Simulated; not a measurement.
# Se4Ho3Tm, r2SCAN: a self-consistent calculation at fixed positions

Program: an electronic-structure code (development build), plane waves with its own PAW datasets. The cell is a crystal's, with a point defect. It was generated, and needn't be a real material.

## Input

Lengths are in Å, energies in eV and positions fractional. Keys for the starting density, mixing and convergence are left out.

```yaml
crystal:
  lattice:
    - [-2.861387, 0.074594, 2.849752]
    - [3.080301, -5.755176, 2.919478]
    - [2.875244, 5.699307, 3.012797]
  atoms:
    - { symbol: Se, position: [0.020137, 0.247602, 0.752626] }
    - { symbol: Se, position: [0.936268, 0.762737, 0.250667] }
    - { symbol: Se, position: [0.492507, 0.230369, 0.275815] }
    - { symbol: Se, position: [0.517488, 0.758061, 0.749686] }
    - { symbol: Ho, position: [0.024666, 0.016963, 0.00656] }
    - { symbol: Ho, position: [0.007715, 0.528969, 0.527415] }
    - { symbol: Tm, position: [0.458942, 0.993511, 0.517198] }
    - { symbol: Ho, position: [0.521998, 0.514006, 0.003888] }
kpoints:
  mp_grid: { grid: [5, 3, 3], shift: [0.0, 0.5, 0.5] }
magnetization:
  spin_polarized: false
scf:
  occupations: { method: fermi_dirac }
  lower_state_search: standard
hamiltonian:
  pseudopotentials: { kind: paw }
  xc: r2scan
basis:
  ecutwfc: 500
```

## Result

- Free energy: -68835.6792 eV per cell, -8604.4599 eV per atom (its zero depends on the PAW datasets)
- Energy extrapolated to zero smearing: -68834.9651 eV per cell
- Valence electrons: 150
- k-points at the start of the run: 23
- Spin: not polarised

Electrons near each atom are the smooth valence density's integral over a sphere (radii in Å: Se 1.40, Ho 1.40, Tm 1.40). The spheres may overlap, only waves up to 11 Å⁻¹ are summed, and the values aren't ionic charges.

| Atom | Electrons |
|---|---|
| Se 1 | 15.29 |
| Se 2 | 15.26 |
| Se 3 | 15.23 |
| Se 4 | 15.35 |
| Ho 5 | 18.96 |
| Ho 6 | 18.96 |
| Tm 7 | 21.00 |
| Ho 8 | 18.97 |

Long-wave Fourier components of the smooth valence density, as its integral over the cell times exp(-iG·r), in electrons:

| h k l | d, Å | Re | Im |
|---|---|---|---|
| 0 1 0 | 6.819 | 6.33 | 3.95 |
| 0 0 1 | 6.732 | -3.94 | 4.41 |
| 0 1 -1 | 5.724 | -2.44 | 0.71 |
| 0 1 1 | 4.203 | -3.25 | -4.99 |
| 1 0 0 | 4.036 | -2.65 | -1.50 |
| 1 -1 0 | 3.512 | 5.39 | -5.95 |
| 0 2 -1 | 3.492 | 1.58 | -4.16 |
| 1 0 1 | 3.491 | 8.77 | 6.16 |
| 0 1 -2 | 3.457 | -5.44 | 1.03 |
| 1 1 0 | 3.436 | -11.0 | -9.35 |
| 1 0 -1 | 3.433 | -1.00 | 3.56 |
| 0 2 0 | 3.409 | 12.7 | -9.77 |
| 0 0 2 | 3.366 | 12.9 | -6.29 |
| 1 -1 1 | 3.357 | 15.2 | -1.23 |

This state isn't known to be the ground state.
